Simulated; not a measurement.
# Sn2Er2Pd4, PBE: a self-consistent calculation at fixed positions

Program: an electronic-structure code (development build), plane waves with its own PAW datasets. The cell is a known structure type with other elements put in, then strained and with its atoms displaced. It was generated, and needn't be a real material.

## Input

Lengths are in Å, energies in eV and positions fractional. Keys for the starting density, mixing and convergence are left out.

```yaml
crystal:
  lattice:
    - [2.229337, 3.868668, 0.004193]
    - [-2.233528, 3.871088, 0.003192]
    - [0.001988, 0.008473, 8.862593]
  atoms:
    - { symbol: Sn, position: [0.001873, 0.987044, 0.999063] }
    - { symbol: Sn, position: [0.02934, 0.947832, 0.513363] }
    - { symbol: Er, position: [0.319767, 0.354343, 0.26073], spin: 3.0 }
    - { symbol: Er, position: [0.659509, 0.694066, 0.767499], spin: -3.0 }
    - { symbol: Pd, position: [0.331216, 0.295227, 0.590617], spin: 1.0 }
    - { symbol: Pd, position: [0.698886, 0.675095, 0.093827], spin: -1.0 }
    - { symbol: Pd, position: [0.278758, 0.361747, 0.917935], spin: 1.0 }
    - { symbol: Pd, position: [0.66184, 0.676072, 0.403435], spin: -1.0 }
kpoints:
  mp_grid: { grid: [5, 5, 2], shift: [0.0, 0.5, 0.0] }
magnetization:
  spin_polarized: true
scf:
  occupations: { method: fermi_dirac }
hamiltonian:
  pseudopotentials: { kind: paw }
  xc: pbe
basis:
  ecutwfc: 420
```

## Result

- Free energy: -64119.8032 eV per cell, -8014.9754 eV per atom (its zero depends on the PAW datasets)
- Energy extrapolated to zero smearing: -64119.6381 eV per cell
- Valence electrons: 144
- k-points at the start of the run: 26
- Spin: collinear
- Total spin moment of the cell: about 0.0 μB

Electrons near each atom are the smooth valence density's integral over a sphere (radii in Å: Sn 1.40, Er 1.40, Pd 1.40). The spheres may overlap, only waves up to 11 Å⁻¹ are summed, and the values aren't ionic charges. The spin moments are the program's own, from other spheres that don't overlap.

| Atom | Electrons | Spin moment, μB |
|---|---|---|
| Sn 1 | 12.52 | 0.00 |
| Sn 2 | 12.47 | 0.00 |
| Er 3 | 20.00 | 2.62 |
| Er 4 | 20.01 | -2.60 |
| Pd 5 | 17.48 | 0.00 |
| Pd 6 | 17.52 | 0.01 |
| Pd 7 | 17.55 | -0.01 |
| Pd 8 | 17.47 | 0.01 |

Long-wave Fourier components of the smooth valence density, as the integral over the cell of the density times exp(-iG·r), in electrons:

| h k l | d, Å | Re | Im |
|---|---|---|---|
| 0 0 1 | 8.863 | 1.56 | -0.52 |
| 0 0 2 | 4.431 | 10.6 | 4.04 |
| 1 1 0 | 3.870 | -33.5 | 2.58 |
| 0 1 0 | 3.868 | -21.9 | 7.27 |
| 1 0 0 | 3.864 | -17.3 | -3.75 |
| 1 1 1 | 3.549 | 3.07 | -2.17 |
| 0 1 1 | 3.546 | -6.70 | 7.79 |
| 0 1 -1 | 3.544 | -1.01 | -3.27 |
| 1 1 -1 | 3.544 | -7.04 | 0.81 |
| 1 0 1 | 3.544 | 3.48 | 4.31 |
| 1 0 -1 | 3.541 | 7.11 | 2.97 |
| 0 0 3 | 2.954 | 0.94 | 3.12 |
| 1 1 2 | 2.918 | 20.7 | 0.52 |
| 0 1 2 | 2.915 | 16.2 | -7.13 |

This state isn't known to be the ground state. An open f shell has many self-consistent states, and a run often ends in a higher one.
